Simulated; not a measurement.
# I6Cs2Sn, r2SCAN: a self-consistent calculation at fixed positions

Program: an electronic-structure code (development build), plane waves with its own PAW datasets. The cell is a crystal's, with a point defect. It was generated, and needn't be a real material.

## Input

Lengths are in Å, energies in eV and positions fractional. Keys for the starting density, mixing and convergence are left out.

```yaml
crystal:
  lattice:
    - [-0.001157, 5.845442, 5.828922]
    - [5.871691, -0.015986, 5.84375]
    - [5.872673, 5.861254, -0.016969]
  atoms:
    - { symbol: I, position: [0.007835, 0.96571, 0.983536] }
    - { symbol: Cs, position: [0.250849, 0.23153, 0.250671] }
    - { symbol: Cs, position: [0.74152, 0.741885, 0.755926] }
    - { symbol: I, position: [0.753041, 0.240014, 0.271733] }
    - { symbol: I, position: [0.266072, 0.755033, 0.218599] }
    - { symbol: I, position: [0.238032, 0.722859, 0.784109] }
    - { symbol: Sn, position: [0.77104, 0.222686, 0.75673] }
    - { symbol: I, position: [0.239423, 0.268391, 0.745889] }
    - { symbol: I, position: [0.737537, 0.791126, 0.224541] }
kpoints:
  mp_grid: { grid: [3, 3, 3], shift: [0.0, 0.0, 0.0] }
magnetization:
  spin_polarized: false
scf:
  occupations: { method: fermi_dirac }
  lower_state_search: "off"
hamiltonian:
  pseudopotentials: { kind: paw }
  xc: r2scan
basis:
  ecutwfc: 500
```

## Result

- Free energy: -62580.9413 eV per cell, -6953.4379 eV per atom (its zero depends on the PAW datasets)
- Energy extrapolated to zero smearing: -62580.8587 eV per cell
- Valence electrons: 134
- k-points at the start of the run: 14
- Spin: not polarised

Electrons near each atom are the smooth valence density's integral over a sphere (radii in Å: I 1.40, Cs 1.40, Sn 1.40). The spheres may overlap, only waves up to 11 Å⁻¹ are summed, and the values aren't ionic charges.

| Atom | Electrons |
|---|---|
| I 1 | 15.16 |
| Cs 2 | 6.67 |
| Cs 3 | 6.67 |
| I 4 | 15.06 |
| I 5 | 15.15 |
| I 6 | 15.15 |
| Sn 7 | 12.08 |
| I 8 | 15.05 |
| I 9 | 15.12 |

Long-wave Fourier components of the smooth valence density, as its integral over the cell times exp(-iG·r), in electrons:

| h k l | d, Å | Re | Im |
|---|---|---|---|
| 0 0 1 | 6.779 | 21.7 | -1.31 |
| 0 1 0 | 6.778 | 18.1 | 5.56 |
| 1 0 0 | 6.755 | 15.8 | -3.74 |
| 1 1 1 | 6.753 | 13.1 | 0.69 |
| 0 1 1 | 5.873 | 26.8 | 6.61 |
| 1 0 1 | 5.861 | 32.9 | 1.88 |
| 1 1 0 | 5.845 | 27.6 | 7.01 |
| 0 1 -1 | 4.150 | -0.34 | 17.3 |
| 1 -1 0 | 4.149 | -1.64 | 8.84 |
| 1 1 2 | 4.149 | -0.95 | 9.39 |
| 1 0 -1 | 4.144 | -5.84 | -10.7 |
| 1 2 1 | 4.142 | -6.61 | 12.6 |
| 2 1 1 | 4.128 | -1.33 | 4.27 |
| 0 1 2 | 3.541 | 14.0 | 3.20 |

This state isn't known to be the ground state.
